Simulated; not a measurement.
# I6Cd2Pb2, BLYP: a self-consistent calculation at fixed positions

Program: an electronic-structure code (development build), plane waves with its own PAW datasets. The cell is a known structure type with other elements put in, at an estimated volume. It was generated, and needn't be a real material.

## Input

Lengths are in Å, energies in eV and positions fractional. Keys for the starting density, mixing and convergence are left out.

```yaml
crystal:
  lattice:
    - [4.529129, 0.0, 0.0]
    - [2.264564, -7.288225, 0.0]
    - [0.0, 0.0, -11.611217]
  atoms:
    - { symbol: I, position: [0.9224, 0.1552, 0.75] }
    - { symbol: I, position: [0.0776, 0.8448, 0.25] }
    - { symbol: Cd, position: [0.2489, 0.5022, 0.75] }
    - { symbol: Cd, position: [0.7511, 0.4978, 0.25] }
    - { symbol: I, position: [0.6436, 0.7128, 0.9435] }
    - { symbol: I, position: [0.3564, 0.2872, 0.4435] }
    - { symbol: I, position: [0.3564, 0.2872, 0.0565] }
    - { symbol: I, position: [0.6436, 0.7128, 0.5565] }
    - { symbol: Pb, position: [0.0, 0.0, 0.0] }
    - { symbol: Pb, position: [0.0, 0.0, 0.5] }
kpoints:
  mp_grid: { grid: [4, 3, 2], shift: [0.5, 0.5, 0.5] }
magnetization:
  spin_polarized: false
scf:
  occupations: { method: fermi_dirac }
  lower_state_search: "off"
hamiltonian:
  pseudopotentials: { kind: paw }
  xc: blyp
basis:
  ecutwfc: 420
```

## Result

- Free energy: -85597.6643 eV per cell, -8559.7664 eV per atom (its zero depends on the PAW datasets)
- Energy extrapolated to zero smearing: -85597.5599 eV per cell
- Valence electrons: 170
- k-points at the start of the run: 6
- Spin: not polarised

Electrons near each atom are the smooth valence density's integral over a sphere (radii in Å: I 1.40, Cd 1.40, Pb 1.40). The spheres may overlap, only waves up to 11 Å⁻¹ are summed, and the values aren't ionic charges.

| Atom | Electrons |
|---|---|
| I 1 | 15.11 |
| I 2 | 15.11 |
| Cd 3 | 18.51 |
| Cd 4 | 18.51 |
| I 5 | 15.10 |
| I 6 | 15.10 |
| I 7 | 15.10 |
| I 8 | 15.10 |
| Pb 9 | 11.89 |
| Pb 10 | 11.89 |

Long-wave Fourier components of the smooth valence density, as its integral over the cell times exp(-iG·r), in electrons:

| h k l | d, Å | Re | Im |
|---|---|---|---|
| 0 1 0 | 7.288 | -9.42 | 0.00 |
| 0 1 1 | 6.173 | 3.96 | 0.00 |
| 0 1 -1 | 6.173 | -3.96 | 0.00 |
| 0 0 2 | 5.806 | 2.45 | 0.00 |
| 0 1 2 | 4.541 | 29.0 | 0.00 |
| 0 1 -2 | 4.541 | 29.0 | 0.00 |
| 1 0 0 | 4.325 | 10.7 | 0.00 |
| 1 1 0 | 4.325 | 10.7 | 0.00 |
| 1 0 1 | 4.053 | 6.12 | 0.00 |
| 1 0 -1 | 4.053 | -6.12 | 0.00 |
| 1 1 1 | 4.053 | -6.12 | 0.00 |
| 1 1 -1 | 4.053 | 6.12 | 0.00 |
| 0 2 0 | 3.644 | -2.95 | 0.00 |
| 0 2 1 | 3.477 | 29.0 | 0.00 |

This state isn't known to be the ground state.
